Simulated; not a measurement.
# Sn2Ru2Fe2, BLYP: a self-consistent calculation at fixed positions

Program: an electronic-structure code (development build), plane waves with its own PAW datasets. The cell is a known structure type with other elements put in, at an estimated volume. It was generated, and needn't be a real material.

## Input

Lengths are in Å, energies in eV and positions fractional. Keys for the starting density, mixing and convergence are left out.

```yaml
crystal:
  lattice:
    - [2.098481, 3.634671, 0.0]
    - [-2.098481, 3.634671, 0.0]
    - [0.0, 0.0, 5.305286]
  atoms:
    - { symbol: Sn, position: [0.3333, 0.3334, 0.25] }
    - { symbol: Sn, position: [0.6666, 0.6667, 0.75] }
    - { symbol: Ru, position: [0.3333, 0.3334, 0.75] }
    - { symbol: Ru, position: [0.6666, 0.6667, 0.25] }
    - { symbol: Fe, position: [0.0, 0.0, 0.0] }
    - { symbol: Fe, position: [0.0, 0.0, 0.5] }
kpoints:
  mp_grid: { grid: [5, 5, 4], shift: [0.0, 0.0, 0.0] }
magnetization:
  spin_polarized: false
scf:
  occupations: { method: fermi_dirac }
  lower_state_search: "off"
hamiltonian:
  pseudopotentials: { kind: paw }
  xc: blyp
basis:
  ecutwfc: 420
```

## Result

- Free energy: -32837.3362 eV per cell, -5472.8894 eV per atom (its zero depends on the PAW datasets)
- Energy extrapolated to zero smearing: -32837.1651 eV per cell
- Valence electrons: 92
- k-points at the start of the run: 27
- Spin: not polarised

Electrons near each atom are the smooth valence density's integral over a sphere (radii in Å: Sn 1.40, Ru 1.40, Fe 1.40). The spheres may overlap, only waves up to 11 Å⁻¹ are summed, and the values aren't ionic charges.

| Atom | Electrons |
|---|---|
| Sn 1 | 13.01 |
| Sn 2 | 13.01 |
| Ru 3 | 15.75 |
| Ru 4 | 15.75 |
| Fe 5 | 15.91 |
| Fe 6 | 15.91 |

Long-wave Fourier components of the smooth valence density, as its integral over the cell times exp(-iG·r), in electrons:

| h k l | d, Å | Re | Im |
|---|---|---|---|
| 0 1 0 | 3.635 | 4.55 | 0.01 |
| 1 0 0 | 3.635 | 4.55 | -0.01 |
| 1 1 0 | 3.635 | 4.56 | 0.00 |
| 0 1 1 | 2.998 | 2.73 | 0.00 |
| 0 1 -1 | 2.998 | -2.73 | 0.00 |
| 1 0 1 | 2.998 | 2.73 | 0.00 |
| 1 0 -1 | 2.998 | -2.73 | 0.00 |
| 1 1 1 | 2.998 | -2.73 | 0.00 |
| 1 1 -1 | 2.998 | 2.73 | 0.00 |
| 0 0 2 | 2.653 | -10.6 | 0.00 |
| 0 1 2 | 2.143 | 30.2 | 0.00 |
| 0 1 -2 | 2.143 | 30.2 | 0.00 |
| 1 0 2 | 2.143 | 30.2 | 0.00 |
| 1 0 -2 | 2.143 | 30.2 | 0.00 |

This state isn't known to be the ground state.
